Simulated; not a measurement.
# B4Os2Mo, r2SCAN +U: a self-consistent calculation at fixed positions

Program: an electronic-structure code (development build), plane waves with its own PAW datasets. The cell is a known structure type with other elements put in, then strained and with its atoms displaced. It was generated, and needn't be a real material.

## Input

Lengths are in Å, energies in eV and positions fractional. Keys for the starting density, mixing and convergence are left out.

```yaml
crystal:
  lattice:
    - [-0.000618, 0.003159, 2.984478]
    - [3.12311, -0.010448, -0.000648]
    - [1.540654, 6.332813, -1.485841]
  atoms:
    - { symbol: B, position: [0.94579, 0.580808, 0.873548] }
    - { symbol: B, position: [0.121577, 0.403385, 0.139944] }
    - { symbol: B, position: [0.358431, 0.605539, 0.771076] }
    - { symbol: B, position: [0.590652, 0.392728, 0.232255] }
    - { symbol: Os, position: [0.176831, 0.744254, 0.360674] }
    - { symbol: Os, position: [0.828606, 0.191263, 0.636205] }
    - { symbol: Mo, position: [0.441541, 0.975482, 0.002007] }
kpoints:
  mp_grid: { grid: [6, 6, 3], shift: [0.5, 0.5, 0.5] }
magnetization:
  spin_polarized: false
scf:
  occupations: { method: fermi_dirac }
  lower_state_search: "off"
hamiltonian:
  pseudopotentials: { kind: paw }
  xc: r2scan
  hubbard: { projectors: atomic, sites: [{ species: Os, l: d, u_eff: 0.9 }] }
basis:
  ecutwfc: 500
```

## Result

- Free energy: -28383.1949 eV per cell, -4054.7421 eV per atom (its zero depends on the PAW datasets)
- Energy extrapolated to zero smearing: -28383.1440 eV per cell
- Valence electrons: 58
- k-points at the start of the run: 54
- Spin: not polarised

Electrons near each atom are the smooth valence density's integral over a sphere (radii in Å: B 1.15, Os 1.40, Mo 1.40). The spheres may overlap, only waves up to 11 Å⁻¹ are summed, and the values aren't ionic charges.

| Atom | Electrons |
|---|---|
| B 1 | 4.19 |
| B 2 | 4.45 |
| B 3 | 3.86 |
| B 4 | 4.10 |
| Os 5 | 15.63 |
| Os 6 | 15.46 |
| Mo 7 | 13.93 |

Eigenvalues of the Hubbard occupation matrices (for one spin):

- Os 5 5d: 0.79 0.80 0.81 0.83 0.85
- Os 6 5d: 0.77 0.81 0.82 0.83 0.85

Long-wave Fourier components of the smooth valence density, as its integral over the cell times exp(-iG·r), in electrons:

| h k l | d, Å | Re | Im |
|---|---|---|---|
| 0 0 1 | 6.340 | -2.00 | -0.49 |
| 0 0 2 | 3.170 | 1.76 | -0.20 |
| 0 1 0 | 3.037 | 5.91 | 1.71 |
| 0 1 1 | 3.028 | 14.5 | 3.68 |
| 1 0 0 | 2.906 | 1.44 | -3.82 |
| 1 0 -1 | 2.904 | 0.39 | -3.92 |
| 0 1 -1 | 2.520 | -5.62 | -1.47 |
| 0 1 2 | 2.504 | -7.89 | -2.43 |
| 1 0 1 | 2.440 | -18.2 | -1.94 |
| 1 0 -2 | 2.436 | -17.2 | -1.74 |
| 1 -1 -1 | 2.158 | 6.30 | -3.07 |
| 1 1 0 | 2.157 | 6.61 | 0.17 |
| 0 0 3 | 2.113 | 12.8 | 0.30 |
| 1 -1 0 | 2.047 | -13.0 | 1.15 |

This state isn't known to be the ground state.
